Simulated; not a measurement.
# Ir2P2Ba, a composed functional +U: a self-consistent calculation at fixed positions

Program: an electronic-structure code (development build), plane waves with its own PAW datasets. The cell is a crystal's, with a point defect. It was generated, and needn't be a real material.

## Input

Lengths are in Å, energies in eV and positions fractional. Keys for the starting density, mixing and convergence are left out.

```yaml
crystal:
  lattice:
    - [-0.022987, 4.015387, 0.013507]
    - [3.996011, -0.022987, 0.034313]
    - [1.931852, 1.974683, -6.422017]
  atoms:
    - { symbol: Ir, position: [0.381392, 0.367081, 0.278649] }
    - { symbol: P, position: [0.636534, 0.650936, 0.749622] }
    - { symbol: P, position: [0.752168, 0.274349, 0.493373] }
    - { symbol: Ir, position: [0.285847, 0.73512, 0.517671] }
    - { symbol: Ba, position: [0.98799, 0.959586, 0.012223] }
kpoints:
  mp_grid: { grid: [5, 5, 3], shift: [0.0, 0.0, 0.0] }
magnetization:
  spin_polarized: false
scf:
  occupations: { method: fermi_dirac }
  lower_state_search: "off"
hamiltonian:
  pseudopotentials: { kind: paw }
  xc: { exchange: r2scan, correlation: pbe }
  hubbard: { projectors: atomic, sites: [{ species: Ir, l: d, u_eff: 3.98 }] }
basis:
  ecutwfc: 500
```

## Result

- Free energy: -31370.8708 eV per cell, -6274.1742 eV per atom (its zero depends on the PAW datasets)
- Energy extrapolated to zero smearing: -31370.8192 eV per cell
- Valence electrons: 54
- k-points at the start of the run: 38
- Spin: not polarised

Electrons near each atom are the smooth valence density's integral over a sphere (radii in Å: Ir 1.40, P 1.39, Ba 1.40). The spheres may overlap, only waves up to 11 Å⁻¹ are summed, and the values aren't ionic charges.

| Atom | Electrons |
|---|---|
| Ir 1 | 16.27 |
| P 2 | 4.52 |
| P 3 | 4.57 |
| Ir 4 | 16.18 |
| Ba 5 | 7.42 |

Eigenvalues of the Hubbard occupation matrices (for one spin):

- Ir 1 5d: 0.84 0.88 0.90 0.91 0.94
- Ir 4 5d: 0.81 0.86 0.90 0.91 0.91

Long-wave Fourier components of the smooth valence density, as its integral over the cell times exp(-iG·r), in electrons:

| h k l | d, Å | Re | Im |
|---|---|---|---|
| 0 0 1 | 6.445 | -14.0 | -9.95 |
| 1 0 0 | 3.841 | -8.55 | -15.3 |
| 0 1 0 | 3.835 | -6.51 | 3.95 |
| 1 0 1 | 3.826 | 0.46 | 17.6 |
| 0 1 1 | 3.798 | -4.68 | -0.58 |
| 0 0 2 | 3.223 | 4.01 | 0.97 |
| 0 1 -1 | 2.951 | 15.2 | -11.2 |
| 1 0 -1 | 2.944 | 13.3 | 3.80 |
| 1 0 2 | 2.924 | 8.94 | -5.06 |
| 0 1 2 | 2.901 | 13.8 | 11.5 |
| 1 -1 0 | 2.849 | 3.53 | 1.56 |
| 1 1 1 | 2.816 | 3.05 | 1.23 |
| 1 -1 1 | 2.613 | 9.02 | -11.2 |
| 1 -1 -1 | 2.598 | 11.4 | 5.46 |

This state isn't known to be the ground state.
